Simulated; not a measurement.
# Ga9K3, PBE: a self-consistent calculation at fixed positions

Program: an electronic-structure code (development build), plane waves with its own PAW datasets. The cell matches entry 1523230 of the Crystallography Open Database, at 1.046 times its volume per atom.

## Input

Lengths are in Å, energies in eV and positions fractional. Keys for the starting density, mixing and convergence are left out.

```yaml
crystal:
  lattice:
    - [0.0, 6.3727, 0.0]
    - [6.3727, 0.0, 0.0]
    - [3.18635, 3.18635, -7.511117]
  atoms:
    - { symbol: Ga, position: [0.3931, 0.6985, 0.2138] }
    - { symbol: Ga, position: [0.3015, 0.6069, 0.7862] }
    - { symbol: Ga, position: [0.3931, 0.0877, 0.2138] }
    - { symbol: Ga, position: [0.9123, 0.6069, 0.7862] }
    - { symbol: Ga, position: [0.2217, 0.428, 0.5566] }
    - { symbol: Ga, position: [0.572, 0.7783, 0.4434] }
    - { symbol: Ga, position: [0.2217, 0.0154, 0.5566] }
    - { symbol: Ga, position: [0.9846, 0.7783, 0.4434] }
    - { symbol: K, position: [0.8725, 0.3725, 0.255] }
    - { symbol: K, position: [0.6275, 0.1275, 0.745] }
    - { symbol: K, position: [0.0, 0.0, 0.0] }
    - { symbol: Ga, position: [0.5, 0.5, 0.0] }
kpoints:
  mp_grid: { grid: [3, 3, 3], shift: [0.0, 0.0, 0.0] }
magnetization:
  spin_polarized: false
scf:
  occupations: { method: gaussian, width: 0.0637 }
  lower_state_search: "off"
hamiltonian:
  pseudopotentials: { kind: paw }
  xc: pbe
basis:
  ecutwfc: 420
```

## Result

- Free energy: -38662.3558 eV per cell, -3221.8630 eV per atom (its zero depends on the PAW datasets)
- Energy extrapolated to zero smearing: -38662.3558 eV per cell
- Valence electrons: 144
- k-points at the start of the run: 6
- Spin: not polarised

Electrons near each atom are the smooth valence density's integral over a sphere (radii in Å: Ga 1.40, K 1.40). The spheres may overlap, only waves up to 11 Å⁻¹ are summed, and the values aren't ionic charges.

| Atom | Electrons |
|---|---|
| Ga 1 | 12.02 |
| Ga 2 | 12.02 |
| Ga 3 | 12.02 |
| Ga 4 | 12.02 |
| Ga 5 | 11.94 |
| Ga 6 | 11.94 |
| Ga 7 | 11.94 |
| Ga 8 | 11.94 |
| K 9 | 7.86 |
| K 10 | 7.86 |
| K 11 | 7.84 |
| Ga 12 | 12.12 |

Long-wave Fourier components of the smooth valence density, as its integral over the cell times exp(-iG·r), in electrons:

| h k l | d, Å | Re | Im |
|---|---|---|---|
| 0 0 1 | 7.511 | -14.9 | 0.00 |
| 0 1 0 | 5.867 | -11.1 | 25.6 |
| 0 1 1 | 5.867 | -11.1 | -25.6 |
| 1 0 0 | 5.867 | -11.1 | -25.6 |
| 1 0 1 | 5.867 | -11.1 | 25.6 |
| 1 1 1 | 4.506 | 1.28 | 0.00 |
| 1 -1 0 | 4.506 | 1.28 | 0.00 |
| 0 1 2 | 3.937 | -11.8 | -3.93 |
| 0 1 -1 | 3.937 | -11.8 | 3.93 |
| 1 0 2 | 3.937 | -11.8 | 3.93 |
| 1 0 -1 | 3.937 | -11.8 | -3.93 |
| 1 1 0 | 3.864 | 2.98 | 0.00 |
| 1 1 2 | 3.864 | 2.98 | 0.00 |
| 1 -1 1 | 3.864 | 2.98 | 0.00 |

This state isn't known to be the ground state.
